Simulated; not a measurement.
# KTbSe2, PBE: a self-consistent calculation at fixed positions

Program: an electronic-structure code (development build), plane waves with its own PAW datasets. The cell is a known structure type with other elements put in, then strained and with its atoms displaced. It was generated, and needn't be a real material.

## Input

Lengths are in Å, energies in eV and positions fractional. Keys for the starting density, mixing and convergence are left out.

```yaml
crystal:
  lattice:
    - [4.278044, -0.051974, -0.079062]
    - [-2.184033, 3.503894, 0.134313]
    - [-2.296355, 1.382313, 7.330311]
  atoms:
    - { symbol: K, position: [0.031811, 0.997014, 0.987873] }
    - { symbol: Tb, position: [0.453445, 0.496829, 0.473718] }
    - { symbol: Se, position: [0.314976, 0.788272, 0.697459] }
    - { symbol: Se, position: [0.713058, 0.15217, 0.295289] }
kpoints:
  mp_grid: { grid: [5, 5, 3], shift: [0.5, 0.5, 0.5] }
magnetization:
  spin_polarized: false
scf:
  occupations: { method: fermi_dirac }
  lower_state_search: "off"
hamiltonian:
  pseudopotentials: { kind: paw }
  xc: pbe
basis:
  ecutwfc: 420
```

## Result

- Free energy: -22420.0175 eV per cell, -5605.0044 eV per atom (its zero depends on the PAW datasets)
- Energy extrapolated to zero smearing: -22419.6247 eV per cell
- Valence electrons: 60
- k-points at the start of the run: 38
- Spin: not polarised

Electrons near each atom are the smooth valence density's integral over a sphere (radii in Å: K 1.40, Tb 1.40, Se 1.40). The spheres may overlap, only waves up to 11 Å⁻¹ are summed, and the values aren't ionic charges.

| Atom | Electrons |
|---|---|
| K 1 | 7.89 |
| Tb 2 | 17.07 |
| Se 3 | 15.12 |
| Se 4 | 15.30 |

Long-wave Fourier components of the smooth valence density, as the integral over the cell of the density times exp(-iG·r), in electrons:

| h k l | d, Å | Re | Im |
|---|---|---|---|
| 0 0 1 | 7.247 | -18.0 | -2.37 |
| 1 -1 -1 | 3.664 | -2.87 | -4.61 |
| 0 0 2 | 3.624 | -1.71 | 4.28 |
| 1 0 0 | 3.553 | -14.4 | -4.25 |
| 1 0 -1 | 3.424 | -1.02 | 2.21 |
| 1 -1 0 | 3.423 | -4.92 | 8.66 |
| 0 1 0 | 3.401 | 2.64 | 1.71 |
| 0 1 1 | 3.361 | -4.86 | -2.04 |
| 1 -1 -2 | 3.136 | 35.7 | -8.82 |
| 1 0 1 | 2.998 | 37.4 | 3.10 |
| 0 1 -1 | 2.858 | 31.3 | 0.70 |
| 0 1 2 | 2.788 | -1.93 | -2.06 |
| 1 0 -2 | 2.779 | 10.0 | -3.45 |
| 1 -1 1 | 2.729 | 2.81 | -7.33 |

This state isn't known to be the ground state. Spin polarisation was switched off, and a magnetic state may lie much lower.
